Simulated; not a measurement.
# PdSbYb, PBE: a self-consistent calculation at fixed positions

Program: an electronic-structure code (development build), plane waves with its own PAW datasets. The cell matches entry 1538721 of the Crystallography Open Database, at 0.978 times its volume per atom.

## Input

Lengths are in Å, energies in eV and positions fractional. Keys for the starting density, mixing and convergence are left out.

```yaml
crystal:
  lattice:
    - [0.0, 3.21114095, 3.21114095]
    - [3.21114095, 0.0, 3.21114095]
    - [3.21114095, 3.21114095, 0.0]
  atoms:
    - { symbol: Pd, position: [0.0, 0.0, 0.0], spin: 1.0 }
    - { symbol: Sb, position: [0.5, 0.5, 0.5] }
    - { symbol: Yb, position: [0.25, 0.25, 0.25], spin: -1.0 }
kpoints:
  mp_grid: { grid: [5, 5, 5], shift: [0.0, 0.0, 0.0] }
magnetization:
  spin_polarized: true
scf:
  occupations: { method: fermi_dirac, width: 0.0113 }
hamiltonian:
  pseudopotentials: { kind: paw }
  xc: pbe
basis:
  ecutwfc: 420
```

## Result

- Free energy: -27252.5752 eV per cell, -9084.1917 eV per atom (its zero depends on the PAW datasets)
- Energy extrapolated to zero smearing: -27252.5745 eV per cell
- Valence electrons: 57
- k-points at the start of the run: 10
- Spin: collinear
- Total spin moment of the cell: about -0.3 μB

Electrons near each atom are the smooth valence density's integral over a sphere (radii in Å: Pd 1.40, Sb 1.40, Yb 1.40). The spheres may overlap, only waves up to 11 Å⁻¹ are summed, and the values aren't ionic charges. The spin moments are the program's own, from other spheres that don't overlap.

| Atom | Electrons | Spin moment, μB |
|---|---|---|
| Pd 1 | 17.30 | -0.03 |
| Sb 2 | 13.30 | -0.02 |
| Yb 3 | 22.42 | -0.20 |

Long-wave Fourier components of the smooth valence density, as its integral over the cell times exp(-iG·r), in electrons:

| h k l | d, Å | Re | Im |
|---|---|---|---|
| 0 1 0 | 3.708 | 3.05 | -18.3 |
| 1 0 0 | 3.708 | 3.05 | -18.3 |
| 1 1 1 | 3.708 | 3.05 | 18.3 |
| 0 0 1 | 3.708 | 3.05 | -18.3 |
| 0 1 1 | 3.211 | 4.54 | 0.00 |
| 1 0 1 | 3.211 | 4.54 | 0.00 |
| 1 1 0 | 3.211 | 4.54 | 0.00 |
| 1 1 2 | 2.271 | 29.0 | 0.00 |
| 1 2 1 | 2.271 | 29.0 | 0.00 |
| 1 -1 0 | 2.271 | 29.0 | 0.00 |
| 2 1 1 | 2.271 | 29.0 | 0.00 |
| 0 1 -1 | 2.271 | 29.0 | 0.00 |
| 1 0 -1 | 2.271 | 29.0 | 0.00 |
| 0 1 2 | 1.936 | 1.45 | 11.4 |

This state isn't known to be the ground state.
